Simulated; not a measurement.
# Li2SnZn, HSE06: a self-consistent calculation at fixed positions

Program: an electronic-structure code (development build), plane waves with its own PAW datasets. The cell is strained, with displaced atoms. It was generated, and needn't be a real material.

## Input

Lengths are in Å, energies in eV and positions fractional. Keys for the starting density, mixing and convergence are left out.

```yaml
crystal:
  lattice:
    - [0.036631, 3.271665, 3.259548]
    - [3.254695, -0.001237, 3.297416]
    - [3.22716, 3.281998, 0.026299]
  atoms:
    - { symbol: Li, position: [0.277673, 0.217387, 0.226831] }
    - { symbol: Li, position: [0.735811, 0.745275, 0.772997] }
    - { symbol: Sn, position: [0.990286, 0.981727, 0.017844] }
    - { symbol: Zn, position: [0.458931, 0.49856, 0.499465] }
kpoints:
  mp_grid: { grid: [3, 3, 3], shift: [0, 0, 0] }
magnetization:
  spin_polarized: false
scf:
  occupations: { method: fermi_dirac }
hamiltonian:
  pseudopotentials: { kind: paw }
  xc: hse06
basis:
  ecutwfc: 420
```

## Result

The hybrid ran on the mesh above. Its free energy and density were then corrected to a 5×5×5 mesh, by adding the change that a PBE run showed between the two meshes.

- Free energy: -9757.7486 eV per cell, -2439.4371 eV per atom (its zero depends on the PAW datasets)
- Valence electrons: 32
- k-points at the start of the run: 14
- Spin: not polarised

Electrons near each atom are the smooth valence density's integral over a sphere (radii in Å: Li 1.40, Sn 1.40, Zn 1.40). The spheres may overlap, only waves up to 11 Å⁻¹ are summed, and the values aren't ionic charges.

| Atom | Electrons |
|---|---|
| Li 1 | 2.85 |
| Li 2 | 2.85 |
| Sn 3 | 12.27 |
| Zn 4 | 10.96 |

Long-wave Fourier components of the smooth valence density, as its integral over the cell times exp(-iG·r), in electrons:

| h k l | d, Å | Re | Im |
|---|---|---|---|
| 0 1 0 | 3.784 | 0.62 | 1.08 |
| 1 1 1 | 3.782 | 0.21 | -1.94 |
| 0 0 1 | 3.741 | 0.87 | -1.12 |
| 1 0 0 | 3.725 | 0.01 | -1.79 |
| 1 0 1 | 3.277 | 13.4 | 2.02 |
| 1 1 0 | 3.265 | 13.2 | 3.58 |
| 0 1 1 | 3.222 | 13.7 | -0.32 |
| 0 1 -1 | 2.317 | 16.4 | 1.81 |
| 1 2 1 | 2.316 | 16.1 | 3.68 |
| 2 1 1 | 2.309 | 15.4 | 4.50 |
| 1 1 2 | 2.301 | 16.1 | 1.87 |
| 1 -1 0 | 2.294 | 16.1 | 0.95 |
| 1 0 -1 | 2.271 | 15.9 | 2.70 |
| 1 2 0 | 1.979 | -1.35 | -0.28 |

This state isn't known to be the ground state.
